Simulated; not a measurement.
# Na3Zr2Se6, r2SCAN: a self-consistent calculation at fixed positions

Program: an electronic-structure code (development build), plane waves with its own PAW datasets. The cell is a crystal's, with a point defect. It was generated, and needn't be a real material.

## Input

Lengths are in Å, energies in eV and positions fractional. Keys for the starting density, mixing and convergence are left out.

```yaml
crystal:
  lattice:
    - [7.089748, -0.063472, -0.118725]
    - [3.599914, -6.311487, -0.095526]
    - [2.513319, -0.062816, -6.943237]
  atoms:
    - { symbol: Na, position: [0.010977, 0.990002, 0.996817] }
    - { symbol: Na, position: [0.156222, 0.699025, 0.481459] }
    - { symbol: Zr, position: [0.68032, 0.658192, 0.997508] }
    - { symbol: Zr, position: [0.338696, 0.339118, 0.00596] }
    - { symbol: Na, position: [0.508606, 0.989107, 0.478474] }
    - { symbol: Se, position: [0.920112, 0.634095, 0.231801] }
    - { symbol: Se, position: [0.438758, 0.642016, 0.775072] }
    - { symbol: Se, position: [0.085229, 0.379727, 0.77245] }
    - { symbol: Se, position: [0.579889, 0.345848, 0.21156] }
    - { symbol: Se, position: [0.298231, 0.01605, 0.212827] }
    - { symbol: Se, position: [0.712188, 0.982038, 0.787755] }
kpoints:
  mp_grid: { grid: [3, 3, 3], shift: [0.0, 0.5, 0.0] }
magnetization:
  spin_polarized: false
scf:
  occupations: { method: fermi_dirac }
  lower_state_search: "off"
hamiltonian:
  pseudopotentials: { kind: paw }
  xc: r2scan
total_charge: -1
basis:
  ecutwfc: 500
```

## Result

- Free energy: -45734.5139 eV per cell, -4157.6831 eV per atom (its zero depends on the PAW datasets)
- Energy extrapolated to zero smearing: -45734.5139 eV per cell
- Valence electrons: 148
- k-points at the start of the run: 14
- Spin: not polarised

Electrons near each atom are the smooth valence density's integral over a sphere (radii in Å: Na 1.40, Zr 1.40, Se 1.40). The spheres may overlap, only waves up to 11 Å⁻¹ are summed, and the values aren't ionic charges.

| Atom | Electrons |
|---|---|
| Na 1 | 8.26 |
| Na 2 | 8.21 |
| Zr 3 | 9.81 |
| Zr 4 | 9.81 |
| Na 5 | 8.24 |
| Se 6 | 15.12 |
| Se 7 | 15.12 |
| Se 8 | 15.15 |
| Se 9 | 15.17 |
| Se 10 | 15.18 |
| Se 11 | 15.17 |

Long-wave Fourier components of the smooth valence density, as its integral over the cell times exp(-iG·r), in electrons:

| h k l | d, Å | Re | Im |
|---|---|---|---|
| 0 0 1 | 6.900 | 28.6 | -1.90 |
| 0 1 0 | 6.279 | -5.62 | 9.04 |
| 1 1 0 | 5.891 | -17.0 | 8.02 |
| 1 0 0 | 5.830 | -13.1 | -4.82 |
| 1 1 1 | 5.424 | -2.58 | -3.98 |
| 1 0 1 | 5.336 | -2.85 | 7.16 |
| 0 1 1 | 4.670 | -10.2 | -10.6 |
| 0 1 -1 | 4.618 | -1.46 | -6.00 |
| 1 1 -1 | 3.903 | 5.36 | -5.48 |
| 1 0 -1 | 3.900 | 1.76 | 5.56 |
| 1 2 0 | 3.559 | 3.37 | 0.50 |
| 1 -1 0 | 3.519 | 1.46 | -3.32 |
| 2 1 1 | 3.514 | 1.68 | -2.64 |
| 1 1 2 | 3.510 | 3.93 | 2.05 |

This state isn't known to be the ground state.
